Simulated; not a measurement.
# Br4Rb2I2Rh, r2SCAN: a self-consistent calculation at fixed positions

Program: an electronic-structure code (development build), plane waves with its own PAW datasets. The cell is a known structure type with other elements put in, then strained and with its atoms displaced. It was generated, and needn't be a real material.

## Input

Lengths are in Å, energies in eV and positions fractional. Keys for the starting density, mixing and convergence are left out.

```yaml
crystal:
  lattice:
    - [-4.208982, 4.216359, 4.51431]
    - [4.222986, -4.225032, 4.535446]
    - [4.20029, 4.21634, -4.522394]
  atoms:
    - { symbol: Br, position: [0.209954, 0.206297, 0.407484] }
    - { symbol: Br, position: [0.223249, 0.790701, 0.005867] }
    - { symbol: Br, position: [0.810396, 0.801995, 0.60043] }
    - { symbol: Br, position: [0.812594, 0.217812, 0.014389] }
    - { symbol: Rb, position: [0.25037, 0.750864, 0.505404] }
    - { symbol: Rb, position: [0.756371, 0.264634, 0.507331] }
    - { symbol: I, position: [0.353065, 0.367842, 0.017973] }
    - { symbol: I, position: [0.658039, 0.658751, 0.000866] }
    - { symbol: Rh, position: [0.986818, 0.988561, 0.992411] }
kpoints:
  mp_grid: { grid: [3, 3, 3], shift: [0.5, 0.5, 0.5] }
magnetization:
  spin_polarized: false
scf:
  occupations: { method: cold, width: 0.2269 }
  lower_state_search: "off"
hamiltonian:
  pseudopotentials: { kind: paw }
  xc: r2scan
basis:
  ecutwfc: 500
```

## Result

- Free energy: -39207.2882 eV per cell, -4356.3654 eV per atom (its zero depends on the PAW datasets)
- Energy extrapolated to zero smearing: -39207.3003 eV per cell
- Valence electrons: 97
- k-points at the start of the run: 14
- Spin: not polarised

Electrons near each atom are the smooth valence density's integral over a sphere (radii in Å: Br 1.40, Rb 1.40, I 1.40, Rh 1.40). The spheres may overlap, only waves up to 11 Å⁻¹ are summed, and the values aren't ionic charges.

| Atom | Electrons |
|---|---|
| Br 1 | 6.11 |
| Br 2 | 6.08 |
| Br 3 | 6.19 |
| Br 4 | 6.14 |
| Rb 5 | 7.43 |
| Rb 6 | 7.43 |
| I 7 | 15.02 |
| I 8 | 15.03 |
| Rh 9 | 16.18 |

Long-wave Fourier components of the smooth valence density, as its integral over the cell times exp(-iG·r), in electrons:

| h k l | d, Å | Re | Im |
|---|---|---|---|
| 0 1 -1 | 6.175 | 5.17 | 0.91 |
| 0 1 0 | 6.175 | 2.41 | 2.45 |
| 1 0 0 | 6.163 | 4.99 | 1.20 |
| 1 0 -1 | 6.156 | 5.35 | -0.13 |
| 1 -1 0 | 5.966 | 31.4 | 1.60 |
| 0 0 1 | 5.953 | 31.9 | -0.95 |
| 1 1 -1 | 4.525 | 11.3 | 1.04 |
| 1 -1 1 | 4.216 | 34.9 | 1.96 |
| 1 -1 -1 | 4.212 | 34.1 | 3.27 |
| 0 2 -1 | 3.611 | 15.9 | 1.09 |
| 1 1 0 | 3.604 | 16.5 | 1.53 |
| 1 1 -2 | 3.601 | 14.2 | 0.99 |
| 2 0 -1 | 3.599 | 14.2 | 1.80 |
| 1 -2 1 | 3.487 | -5.14 | -0.64 |

This state isn't known to be the ground state.
